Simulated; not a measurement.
# Tb2Ni2Mg3, PBE: a self-consistent calculation at fixed positions

Program: an electronic-structure code (development build), plane waves with its own PAW datasets. The cell is strained, with displaced atoms. It was generated, and needn't be a real material.

## Input

Lengths are in Å, energies in eV and positions fractional. Keys for the starting density, mixing and convergence are left out.

```yaml
crystal:
  lattice:
    - [3.987917, -0.021297, -0.016545]
    - [2.050704, -10.682643, 0.090021]
    - [0.015212, 0.033919, -3.746436]
  atoms:
    - { symbol: Tb, position: [0.144228, 0.675091, 0.115314] }
    - { symbol: Tb, position: [0.816579, 0.342432, 0.048854] }
    - { symbol: Ni, position: [0.248677, 0.420106, 0.539714] }
    - { symbol: Ni, position: [0.792745, 0.560936, 0.508606] }
    - { symbol: Mg, position: [0.418791, 0.180545, 0.400515] }
    - { symbol: Mg, position: [0.537702, 0.862815, 0.489492] }
    - { symbol: Mg, position: [0.024288, 0.010463, 0.999279] }
kpoints:
  mp_grid: { grid: [5, 2, 5], shift: [0.0, 0.5, 0.5] }
magnetization:
  spin_polarized: false
scf:
  occupations: { method: fermi_dirac }
  lower_state_search: "off"
hamiltonian:
  pseudopotentials: { kind: paw }
  xc: pbe
basis:
  ecutwfc: 420
```

## Result

- Free energy: -37328.4206 eV per cell, -5332.6315 eV per atom (its zero depends on the PAW datasets)
- Energy extrapolated to zero smearing: -37327.5458 eV per cell
- Valence electrons: 104
- k-points at the start of the run: 25
- Spin: not polarised

Electrons near each atom are the smooth valence density's integral over a sphere (radii in Å: Tb 1.40, Ni 1.38, Mg 1.40). The spheres may overlap, only waves up to 11 Å⁻¹ are summed, and the values aren't ionic charges.

| Atom | Electrons |
|---|---|
| Tb 1 | 16.91 |
| Tb 2 | 16.93 |
| Ni 3 | 17.72 |
| Ni 4 | 17.69 |
| Mg 5 | 8.99 |
| Mg 6 | 8.90 |
| Mg 7 | 8.84 |

Long-wave Fourier components of the smooth valence density, as its integral over the cell times exp(-iG·r), in electrons:

| h k l | d, Å | Re | Im |
|---|---|---|---|
| 0 1 0 | 10.670 | -29.9 | -2.95 |
| 0 2 0 | 5.335 | 6.66 | 5.00 |
| 1 1 0 | 3.927 | -8.46 | 0.35 |
| 1 0 0 | 3.912 | 11.5 | -2.01 |
| 0 0 1 | 3.746 | -12.8 | -13.6 |
| 0 3 0 | 3.557 | 12.5 | -1.02 |
| 0 1 -1 | 3.555 | 12.6 | -1.02 |
| 0 1 1 | 3.514 | 17.0 | -0.97 |
| 1 2 0 | 3.494 | 7.20 | -2.85 |
| 1 -1 0 | 3.462 | -12.1 | -7.66 |
| 0 2 -1 | 3.092 | -6.69 | -13.3 |
| 0 2 1 | 3.040 | -22.8 | 8.99 |
| 1 3 0 | 2.930 | 3.44 | -7.46 |
| 1 -2 0 | 2.898 | 9.30 | 10.9 |

This state isn't known to be the ground state.
